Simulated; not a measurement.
# B2, PBE: a self-consistent calculation at fixed positions

Program: an electronic-structure code (development build), plane waves with its own PAW datasets. The cell is a known structure type with other elements put in, at an estimated volume. It was generated, and needn't be a real material.

## Input

Lengths are in Å, energies in eV and positions fractional. Keys for the starting density, mixing and convergence are left out.

```yaml
crystal:
  lattice:
    - [1.110119, 1.922782, 0.0]
    - [-1.110119, 1.922782, 0.0]
    - [0.0, 0.0, 3.485427]
  atoms:
    - { symbol: B, position: [0.33333, 0.33334, 0.25] }
    - { symbol: B, position: [0.66666, 0.66667, 0.75] }
kpoints:
  mp_grid: { grid: [9, 9, 5], shift: [0.0, 0.0, 0.5] }
magnetization:
  spin_polarized: false
scf:
  occupations: { method: fermi_dirac }
  lower_state_search: "off"
hamiltonian:
  pseudopotentials: { kind: paw }
  xc: pbe
basis:
  ecutwfc: 420
```

## Result

- Free energy: -308.3822 eV per cell, -154.1911 eV per atom (its zero depends on the PAW datasets)
- Energy extrapolated to zero smearing: -308.3751 eV per cell
- Valence electrons: 6
- k-points at the start of the run: 36
- Spin: not polarised

Electrons near each atom are the smooth valence density's integral over a sphere (radii in Å: B 1.15). The spheres may overlap, only waves up to 11 Å⁻¹ are summed, and the values aren't ionic charges.

| Atom | Electrons |
|---|---|
| B 1 | 2.71 |
| B 2 | 2.71 |

Long-wave Fourier components of the smooth valence density, as its integral over the cell times exp(-iG·r), in electrons:

| h k l | d, Å | Re | Im |
|---|---|---|---|
| 1 0 0 | 1.923 | -0.35 | 0.00 |
| 0 1 0 | 1.923 | -0.35 | 0.00 |
| 1 1 0 | 1.923 | -0.35 | 0.00 |
| 0 0 2 | 1.743 | -0.32 | 0.00 |
| 1 0 1 | 1.684 | -0.23 | 0.00 |
| 1 0 -1 | 1.684 | 0.23 | 0.00 |
| 0 1 1 | 1.684 | -0.23 | 0.00 |
| 0 1 -1 | 1.684 | 0.23 | 0.00 |
| 1 1 1 | 1.684 | 0.23 | 0.00 |
| 1 1 -1 | 1.684 | -0.23 | 0.00 |
| 1 0 2 | 1.291 | -0.04 | 0.00 |
| 1 0 -2 | 1.291 | -0.04 | 0.00 |
| 0 1 2 | 1.291 | -0.04 | 0.00 |
| 0 1 -2 | 1.291 | -0.04 | 0.00 |

This state isn't known to be the ground state.
